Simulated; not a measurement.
# ThNi5, PBE: a self-consistent calculation at fixed positions

Program: an electronic-structure code (development build), plane waves with its own PAW datasets. The cell is a known structure type with other elements put in, at an estimated volume. It was generated, and needn't be a real material.

## Input

Lengths are in Å, energies in eV and positions fractional. Keys for the starting density, mixing and convergence are left out.

```yaml
crystal:
  lattice:
    - [2.457667, 4.256803, 0.0]
    - [-2.457667, 4.256803, 0.0]
    - [0.0, 0.0, 3.899083]
  atoms:
    - { symbol: Th, position: [0.0, 0.0, 0.0] }
    - { symbol: Ni, position: [0.5, 0.5, 0.5] }
    - { symbol: Ni, position: [0.5, 0.0, 0.5] }
    - { symbol: Ni, position: [0.0, 0.5, 0.5] }
    - { symbol: Ni, position: [0.3333, 0.3334, 0.0] }
    - { symbol: Ni, position: [0.6666, 0.6667, 0.0] }
kpoints:
  mp_grid: { grid: [4, 4, 5], shift: [0.0, 0.0, 0.0] }
magnetization:
  spin_polarized: false
scf:
  occupations: { method: methfessel_paxton, width: 0.0783 }
  lower_state_search: "off"
hamiltonian:
  pseudopotentials: { kind: paw }
  xc: pbe
basis:
  ecutwfc: 420
```

## Result

- Free energy: -42434.6843 eV per cell, -7072.4474 eV per atom (its zero depends on the PAW datasets)
- Energy extrapolated to zero smearing: -42434.6844 eV per cell
- Valence electrons: 102
- k-points at the start of the run: 21
- Spin: not polarised

Electrons near each atom are the smooth valence density's integral over a sphere (radii in Å: Th 1.40, Ni 1.38). The spheres may overlap, only waves up to 11 Å⁻¹ are summed, and the values aren't ionic charges.

| Atom | Electrons |
|---|---|
| Th 1 | 8.70 |
| Ni 2 | 18.02 |
| Ni 3 | 18.02 |
| Ni 4 | 18.02 |
| Ni 5 | 18.07 |
| Ni 6 | 18.07 |

Long-wave Fourier components of the smooth valence density, as its integral over the cell times exp(-iG·r), in electrons:

| h k l | d, Å | Re | Im |
|---|---|---|---|
| 0 1 0 | 4.257 | -24.5 | 0.00 |
| 1 0 0 | 4.257 | -24.5 | 0.00 |
| 1 1 0 | 4.257 | -24.5 | 0.00 |
| 0 0 1 | 3.899 | -9.12 | 0.00 |
| 0 1 1 | 2.875 | 3.50 | 0.00 |
| 0 1 -1 | 2.875 | 3.50 | 0.00 |
| 1 0 1 | 2.875 | 3.50 | 0.00 |
| 1 0 -1 | 2.875 | 3.50 | 0.00 |
| 1 1 1 | 2.875 | 3.51 | 0.00 |
| 1 1 -1 | 2.875 | 3.51 | 0.00 |
| 1 -1 0 | 2.458 | 14.4 | 0.02 |
| 1 2 0 | 2.458 | 14.4 | -0.01 |
| 2 1 0 | 2.458 | 14.4 | 0.01 |
| 0 2 0 | 2.128 | 23.3 | 0.01 |

This state isn't known to be the ground state.
